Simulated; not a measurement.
# Ta2O6Li2, BLYP: a self-consistent calculation at fixed positions

Program: an electronic-structure code (development build), plane waves with its own PAW datasets. The cell matches entry 2311711 of the Crystallography Open Database, at 1.018 times its volume per atom.

## Input

Lengths are in Å, energies in eV and positions fractional. Keys for the starting density, mixing and convergence are left out.

```yaml
crystal:
  lattice:
    - [5.178555, 0.0, 0.0]
    - [-2.589278, 4.484762, 0.0]
    - [-2.589278, 1.494921, 4.616237]
  atoms:
    - { symbol: Ta, position: [0.0013, 0.9987, 0.0039] }
    - { symbol: Ta, position: [0.5013, 0.4987, 0.5039] }
    - { symbol: O, position: [0.1203, 0.2742, 0.2103] }
    - { symbol: O, position: [0.7258, 0.6358, 0.2103] }
    - { symbol: O, position: [0.3642, 0.8797, 0.2103] }
    - { symbol: O, position: [0.2258, 0.3797, 0.7103] }
    - { symbol: O, position: [0.8642, 0.7742, 0.7103] }
    - { symbol: O, position: [0.6203, 0.1358, 0.7103] }
    - { symbol: Li, position: [0.282, 0.718, 0.846] }
    - { symbol: Li, position: [0.782, 0.218, 0.346] }
kpoints:
  mp_grid: { grid: [4, 4, 4], shift: [0.0, 0.0, 0.0] }
magnetization:
  spin_polarized: false
scf:
  occupations: { method: methfessel_paxton, width: 0.0287 }
  lower_state_search: "off"
hamiltonian:
  pseudopotentials: { kind: paw }
  xc: blyp
basis:
  ecutwfc: 420
```

## Result

- Free energy: -23752.1043 eV per cell, -2375.2104 eV per atom (its zero depends on the PAW datasets)
- Energy extrapolated to zero smearing: -23752.1043 eV per cell
- Valence electrons: 68
- k-points at the start of the run: 13
- Spin: not polarised

Electrons near each atom are the smooth valence density's integral over a sphere (radii in Å: Ta 1.40, O 0.95, Li 1.40). The spheres may overlap, only waves up to 11 Å⁻¹ are summed, and the values aren't ionic charges.

| Atom | Electrons |
|---|---|
| Ta 1 | 11.84 |
| Ta 2 | 11.84 |
| O 3 | 5.81 |
| O 4 | 5.81 |
| O 5 | 5.81 |
| O 6 | 5.81 |
| O 7 | 5.81 |
| O 8 | 5.81 |
| Li 9 | 3.19 |
| Li 10 | 3.19 |

Long-wave Fourier components of the smooth valence density, as its integral over the cell times exp(-iG·r), in electrons:

| h k l | d, Å | Re | Im |
|---|---|---|---|
| 0 1 1 | 3.764 | 16.2 | 3.28 |
| 1 0 -1 | 3.764 | 16.2 | -3.28 |
| 1 -1 0 | 3.764 | 16.2 | 3.28 |
| 1 0 1 | 2.741 | 10.0 | -3.28 |
| 1 -1 -2 | 2.741 | 10.0 | 3.28 |
| 0 1 -1 | 2.741 | 10.0 | 3.28 |
| 1 1 0 | 2.589 | 2.76 | 0.00 |
| 1 -2 -1 | 2.589 | 2.76 | 0.00 |
| 2 -1 -1 | 2.589 | 2.76 | 0.00 |
| 0 0 2 | 2.308 | -11.3 | -7.91 |
| 1 1 1 | 2.258 | -16.5 | -4.22 |
| 1 1 -1 | 2.258 | 16.5 | -4.22 |
| 1 -2 -2 | 2.258 | 16.5 | -4.22 |
| 2 -1 0 | 2.258 | 16.5 | 4.22 |

This state isn't known to be the ground state.
